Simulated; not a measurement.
# Be2Eu2Sb2, r2SCAN: a self-consistent calculation at fixed positions

Program: an electronic-structure code (development build), plane waves with its own PAW datasets. The cell is a known structure type with other elements put in, at an estimated volume. It was generated, and needn't be a real material.

## Input

Lengths are in Å, energies in eV and positions fractional. Keys for the starting density, mixing and convergence are left out.

```yaml
crystal:
  lattice:
    - [4.682634, 0.0, 0.0]
    - [-2.341317, 4.055281, 0.0]
    - [0.0, 0.0, 7.596599]
  atoms:
    - { symbol: Be, position: [0.3333, 0.6667, 0.0] }
    - { symbol: Be, position: [0.6666, 0.3333, 0.5] }
    - { symbol: Eu, position: [0.0, 0.0, 0.159] }
    - { symbol: Eu, position: [0.0, 0.0, 0.659] }
    - { symbol: Sb, position: [0.3333, 0.6667, 0.391] }
    - { symbol: Sb, position: [0.6666, 0.3333, 0.891] }
kpoints:
  mp_grid: { grid: [5, 5, 3], shift: [0.0, 0.0, 0.5] }
magnetization:
  spin_polarized: false
scf:
  occupations: { method: fermi_dirac }
  lower_state_search: standard
hamiltonian:
  pseudopotentials: { kind: paw }
  xc: r2scan
basis:
  ecutwfc: 500
```

## Result

- Free energy: -30732.2813 eV per cell, -5122.0469 eV per atom (its zero depends on the PAW datasets)
- Energy extrapolated to zero smearing: -30732.1068 eV per cell
- Valence electrons: 68
- k-points at the start of the run: 24
- Spin: not polarised

Electrons near each atom are the smooth valence density's integral over a sphere (radii in Å: Be 1.31, Eu 1.40, Sb 1.40). The spheres may overlap, only waves up to 11 Å⁻¹ are summed, and the values aren't ionic charges.

| Atom | Electrons |
|---|---|
| Be 1 | 1.47 |
| Be 2 | 1.47 |
| Eu 3 | 14.79 |
| Eu 4 | 14.79 |
| Sb 5 | 13.15 |
| Sb 6 | 13.15 |

Long-wave Fourier components of the smooth valence density, as its integral over the cell times exp(-iG·r), in electrons:

| h k l | d, Å | Re | Im |
|---|---|---|---|
| 0 1 0 | 4.055 | 12.1 | 0.00 |
| 1 0 0 | 4.055 | 12.1 | -0.01 |
| 1 -1 0 | 4.055 | 12.1 | -0.01 |
| 0 0 2 | 3.798 | -3.52 | -0.38 |
| 0 1 1 | 3.578 | 11.1 | -12.3 |
| 0 1 -1 | 3.578 | -11.1 | -12.3 |
| 1 0 1 | 3.578 | -11.2 | 12.3 |
| 1 0 -1 | 3.578 | 11.2 | 12.3 |
| 1 -1 1 | 3.578 | 11.2 | -12.3 |
| 1 -1 -1 | 3.578 | -11.2 | -12.3 |
| 0 1 2 | 2.772 | -9.42 | -24.3 |
| 0 1 -2 | 2.772 | -9.42 | 24.3 |
| 1 0 2 | 2.772 | -9.41 | -24.3 |
| 1 0 -2 | 2.772 | -9.40 | 24.3 |

This state isn't known to be the ground state.
